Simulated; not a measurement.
# Ta6Au2, r2SCAN: a self-consistent calculation at fixed positions

Program: an electronic-structure code (development build), plane waves with its own PAW datasets. The cell is disordered. It was generated, and needn't be a real material.

## Input

Lengths are in Å, energies in eV and positions fractional. Keys for the starting density, mixing and convergence are left out.

```yaml
crystal:
  lattice:
    - [4.808123, 0.642615, -0.230676]
    - [0.763354, 6.321148, -0.372404]
    - [-0.648017, 0.694069, 5.100705]
  atoms:
    - { symbol: Ta, position: [0.011656, 0.967037, 0.165385] }
    - { symbol: Ta, position: [0.714054, 0.324429, 0.364699] }
    - { symbol: Ta, position: [0.573943, 0.755524, 0.145515] }
    - { symbol: Ta, position: [0.041206, 0.597613, 0.90383] }
    - { symbol: Ta, position: [0.165511, 0.518369, 0.430939] }
    - { symbol: Ta, position: [0.239905, 0.040963, 0.696517] }
    - { symbol: Au, position: [0.755353, 0.933443, 0.573698] }
    - { symbol: Au, position: [0.607883, 0.379457, 0.836553] }
kpoints:
  mp_grid: { grid: [4, 3, 4], shift: [0.5, 0.0, 0.5] }
magnetization:
  spin_polarized: false
scf:
  occupations: { method: fermi_dirac }
  lower_state_search: "off"
hamiltonian:
  pseudopotentials: { kind: paw }
  xc: r2scan
basis:
  ecutwfc: 500
```

## Result

- Free energy: -85987.3555 eV per cell, -10748.4194 eV per atom (its zero depends on the PAW datasets)
- Energy extrapolated to zero smearing: -85987.2382 eV per cell
- Valence electrons: 116
- k-points at the start of the run: 24
- Spin: not polarised

Electrons near each atom are the smooth valence density's integral over a sphere (radii in Å: Ta 1.40, Au 1.40). The spheres may overlap, only waves up to 11 Å⁻¹ are summed, and the values aren't ionic charges.

| Atom | Electrons |
|---|---|
| Ta 1 | 11.43 |
| Ta 2 | 11.49 |
| Ta 3 | 11.36 |
| Ta 4 | 11.36 |
| Ta 5 | 11.42 |
| Ta 6 | 11.18 |
| Au 7 | 18.38 |
| Au 8 | 18.17 |

Long-wave Fourier components of the smooth valence density, as its integral over the cell times exp(-iG·r), in electrons:

| h k l | d, Å | Re | Im |
|---|---|---|---|
| 0 1 0 | 6.138 | 0.03 | 3.46 |
| 0 0 1 | 5.100 | -5.53 | 7.34 |
| 1 0 0 | 4.628 | 2.14 | 17.5 |
| 1 1 0 | 4.281 | 11.4 | 12.3 |
| 0 1 1 | 4.138 | -2.59 | 5.05 |
| 1 0 -1 | 3.768 | -3.31 | 1.86 |
| 0 1 -1 | 3.738 | -18.1 | 4.83 |
| 1 1 -1 | 3.432 | 12.5 | -8.57 |
| 1 -1 0 | 3.299 | 2.70 | -4.93 |
| 1 0 1 | 3.164 | -2.24 | -8.78 |
| 1 1 1 | 3.144 | 1.64 | -13.4 |
| 0 2 0 | 3.069 | 18.8 | 18.2 |
| 1 -1 -1 | 3.029 | -12.3 | -14.7 |
| 1 2 0 | 2.942 | -8.93 | -24.8 |

This state isn't known to be the ground state.
